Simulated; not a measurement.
# Rh3LaB2, HSE06: a self-consistent calculation at fixed positions

Program: an electronic-structure code (development build), plane waves with its own PAW datasets. The cell is a known structure type with other elements put in, at an estimated volume. It was generated, and needn't be a real material.

## Input

Lengths are in Å, energies in eV and positions fractional. Keys for the starting density, mixing and convergence are left out.

```yaml
crystal:
  lattice:
    - [2.814326, 4.874554, 0.0]
    - [-2.814326, 4.874554, 0.0]
    - [0.0, 0.0, 3.121165]
  atoms:
    - { symbol: Rh, position: [0.5, 0.5, 0.5], spin: 1.0 }
    - { symbol: Rh, position: [0.5, 0.0, 0.5], spin: 1.0 }
    - { symbol: Rh, position: [0.0, 0.5, 0.5], spin: -1.0 }
    - { symbol: La, position: [0.0, 0.0, 0.0] }
    - { symbol: B, position: [0.3333, 0.3334, 0.0] }
    - { symbol: B, position: [0.6666, 0.6667, 0.0] }
kpoints:
  mp_grid: { grid: [4, 4, 6], shift: [0, 0, 0] }
magnetization:
  spin_polarized: true
scf:
  occupations: { method: cold, width: 0.1225 }
hamiltonian:
  pseudopotentials: { kind: paw }
  xc: hse06
basis:
  ecutwfc: 420
```

## Result

- Free energy: -25785.4759 eV per cell, -4297.5793 eV per atom (its zero depends on the PAW datasets)
- Energy extrapolated to zero smearing: -25785.4763 eV per cell
- Valence electrons: 68
- k-points at the start of the run: 40
- Spin: collinear
- Total spin moment of the cell: about 0.8 μB

Electrons near each atom are the smooth valence density's integral over a sphere (radii in Å: Rh 1.40, La 1.40, B 1.15). The spheres may overlap, only waves up to 11 Å⁻¹ are summed, and the values aren't ionic charges. The spin moments are the program's own, from other spheres that don't overlap.

| Atom | Electrons | Spin moment, μB |
|---|---|---|
| Rh 1 | 16.51 | 0.20 |
| Rh 2 | 16.51 | 0.20 |
| Rh 3 | 16.51 | 0.20 |
| La 4 | 8.25 | 0.10 |
| B 5 | 2.83 | 0.00 |
| B 6 | 2.83 | 0.00 |

Long-wave Fourier components of the smooth valence density, as its integral over the cell times exp(-iG·r), in electrons:

| h k l | d, Å | Re | Im |
|---|---|---|---|
| 1 0 0 | 4.875 | -9.16 | 0.00 |
| 0 1 0 | 4.875 | -9.16 | 0.00 |
| 1 1 0 | 4.875 | -9.16 | 0.00 |
| 0 0 1 | 3.121 | -26.1 | 0.00 |
| 1 -1 0 | 2.814 | -4.42 | 0.00 |
| 2 1 0 | 2.814 | -4.42 | 0.00 |
| 1 2 0 | 2.814 | -4.42 | 0.00 |
| 0 1 1 | 2.628 | 11.5 | 0.00 |
| 0 1 -1 | 2.628 | 11.5 | 0.00 |
| 1 0 1 | 2.628 | 11.5 | 0.00 |
| 1 0 -1 | 2.628 | 11.5 | 0.00 |
| 1 1 1 | 2.628 | 11.5 | 0.00 |
| 1 1 -1 | 2.628 | 11.5 | 0.00 |
| 2 0 0 | 2.437 | 27.7 | 0.00 |

This state isn't known to be the ground state.
